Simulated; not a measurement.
# Y2Te2, r2SCAN: a self-consistent calculation at fixed positions

Program: an electronic-structure code (development build), plane waves with its own PAW datasets. The cell is strained, with displaced atoms. It was generated, and needn't be a real material.

## Input

Lengths are in Å, energies in eV and positions fractional. Keys for the starting density, mixing and convergence are left out.

```yaml
crystal:
  lattice:
    - [-6.107236, 3.02768, 3.0519]
    - [3.078387, 0.031944, 3.069493]
    - [3.096466, 3.099509, 0.013865]
  atoms:
    - { symbol: "Y", position: [0.994788, 0.004855, 0.988101] }
    - { symbol: "Y", position: [0.491369, 0.505259, 0.500374] }
    - { symbol: Te, position: [0.251272, 0.754564, 0.760224] }
    - { symbol: Te, position: [0.752118, 0.247561, 0.257021] }
kpoints:
  mp_grid: { grid: [3, 5, 5], shift: [0.0, 0.5, 0.0] }
magnetization:
  spin_polarized: false
scf:
  occupations: { method: fermi_dirac, width: 0.0188 }
  lower_state_search: "off"
hamiltonian:
  pseudopotentials: { kind: paw }
  xc: r2scan
basis:
  ecutwfc: 500
```

## Result

- Free energy: -21715.1591 eV per cell, -5428.7898 eV per atom (its zero depends on the PAW datasets)
- Energy extrapolated to zero smearing: -21715.1572 eV per cell
- Valence electrons: 54
- k-points at the start of the run: 38
- Spin: not polarised

Electrons near each atom are the smooth valence density's integral over a sphere (radii in Å: Y 1.40, Te 1.40). The spheres may overlap, only waves up to 11 Å⁻¹ are summed, and the values aren't ionic charges.

| Atom | Electrons |
|---|---|
| Y 1 | 8.86 |
| Y 2 | 8.86 |
| Te 3 | 14.34 |
| Te 4 | 14.33 |

Long-wave Fourier components of the smooth valence density, as its integral over the cell times exp(-iG·r), in electrons:

| h k l | d, Å | Re | Im |
|---|---|---|---|
| 1 0 0 | 7.044 | 0.09 | -0.20 |
| 1 -1 -1 | 3.726 | -0.75 | -0.71 |
| 0 0 1 | 3.716 | 0.21 | 0.49 |
| 0 1 0 | 3.690 | 0.49 | 0.01 |
| 0 1 1 | 3.574 | -9.15 | 1.39 |
| 1 0 -1 | 3.552 | -9.16 | -0.86 |
| 1 -1 0 | 3.525 | -9.15 | 1.03 |
| 2 0 0 | 3.522 | -9.19 | 1.55 |
| 1 0 1 | 3.073 | 29.8 | -0.37 |
| 2 -1 -1 | 3.070 | 29.7 | 1.64 |
| 1 1 0 | 3.062 | 29.8 | -0.20 |
| 1 1 1 | 2.830 | 0.52 | 0.25 |
| 2 0 -1 | 2.813 | -0.24 | -0.59 |
| 2 -1 0 | 2.797 | -0.46 | -0.21 |

This state isn't known to be the ground state.
